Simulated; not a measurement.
# Ge6CeCo6, a composed functional: a self-consistent calculation at fixed positions

Program: an electronic-structure code (development build), plane waves with its own PAW datasets. The cell is a crystal's, with a point defect. It was generated, and needn't be a real material.

## Input

Lengths are in Å, energies in eV and positions fractional. Keys for the starting density, mixing and convergence are left out.

```yaml
crystal:
  lattice:
    - [2.602682, 4.507508, 0.001625]
    - [-2.605645, 4.509219, -0.000535]
    - [0.003331, 0.000971, 8.038206]
  atoms:
    - { symbol: Ge, position: [0.30624, 0.304816, 0.992566] }
    - { symbol: Ge, position: [0.694806, 0.671207, 0.992534] }
    - { symbol: Ge, position: [0.041359, 0.00568, 0.341343] }
    - { symbol: Ge, position: [0.998581, 0.97963, 0.65974] }
    - { symbol: Ce, position: [0.064079, 0.936127, 0.018581] }
    - { symbol: Co, position: [0.471597, 0.533061, 0.277685] }
    - { symbol: Co, position: [0.434613, 0.999716, 0.265315] }
    - { symbol: Co, position: [0.982985, 0.516733, 0.265944] }
    - { symbol: Co, position: [0.98832, 0.420676, 0.746083] }
    - { symbol: Co, position: [0.471579, 0.978968, 0.754434] }
    - { symbol: Co, position: [0.509128, 0.544532, 0.761957] }
    - { symbol: Ge, position: [0.355025, 0.268742, 0.516761] }
    - { symbol: Ge, position: [0.627701, 0.7047, 0.504334] }
kpoints:
  mp_grid: { grid: [4, 4, 3], shift: [0.0, 0.0, 0.5] }
magnetization:
  spin_polarized: false
scf:
  occupations: { method: fermi_dirac }
  lower_state_search: "off"
hamiltonian:
  pseudopotentials: { kind: paw }
  xc: { exchange: slater, correlation: pbe }
basis:
  ecutwfc: 420
```

## Result

- Free energy: -61618.3236 eV per cell, -4739.8710 eV per atom (its zero depends on the PAW datasets)
- Energy extrapolated to zero smearing: -61618.0823 eV per cell
- Valence electrons: 198
- k-points at the start of the run: 26
- Spin: not polarised

Electrons near each atom are the smooth valence density's integral over a sphere (radii in Å: Ge 1.40, Ce 1.40, Co 1.39). The spheres may overlap, only waves up to 11 Å⁻¹ are summed, and the values aren't ionic charges.

| Atom | Electrons |
|---|---|
| Ge 1 | 13.13 |
| Ge 2 | 13.23 |
| Ge 3 | 13.38 |
| Ge 4 | 13.00 |
| Ce 5 | 9.56 |
| Co 6 | 16.80 |
| Co 7 | 17.24 |
| Co 8 | 16.77 |
| Co 9 | 17.02 |
| Co 10 | 17.24 |
| Co 11 | 17.03 |
| Ge 12 | 13.13 |
| Ge 13 | 13.27 |

Long-wave Fourier components of the smooth valence density, as its integral over the cell times exp(-iG·r), in electrons:

| h k l | d, Å | Re | Im |
|---|---|---|---|
| 0 0 1 | 8.038 | -8.57 | 2.13 |
| 0 1 0 | 4.511 | -10.7 | 6.59 |
| 1 0 0 | 4.509 | -21.1 | -14.4 |
| 1 1 0 | 4.508 | -26.4 | -28.8 |
| 0 0 2 | 4.019 | -42.4 | 10.3 |
| 0 1 -1 | 3.935 | -13.3 | 1.38 |
| 1 0 1 | 3.934 | -6.39 | -2.53 |
| 0 1 1 | 3.933 | -3.12 | 1.75 |
| 1 1 1 | 3.933 | -0.25 | 0.83 |
| 1 1 -1 | 3.932 | -12.5 | 3.15 |
| 1 0 -1 | 3.931 | 9.66 | 3.30 |
| 0 1 -2 | 3.002 | 8.07 | 3.84 |
| 1 0 2 | 3.001 | 2.26 | -2.33 |
| 1 1 2 | 3.000 | 0.38 | 18.4 |

This state isn't known to be the ground state.
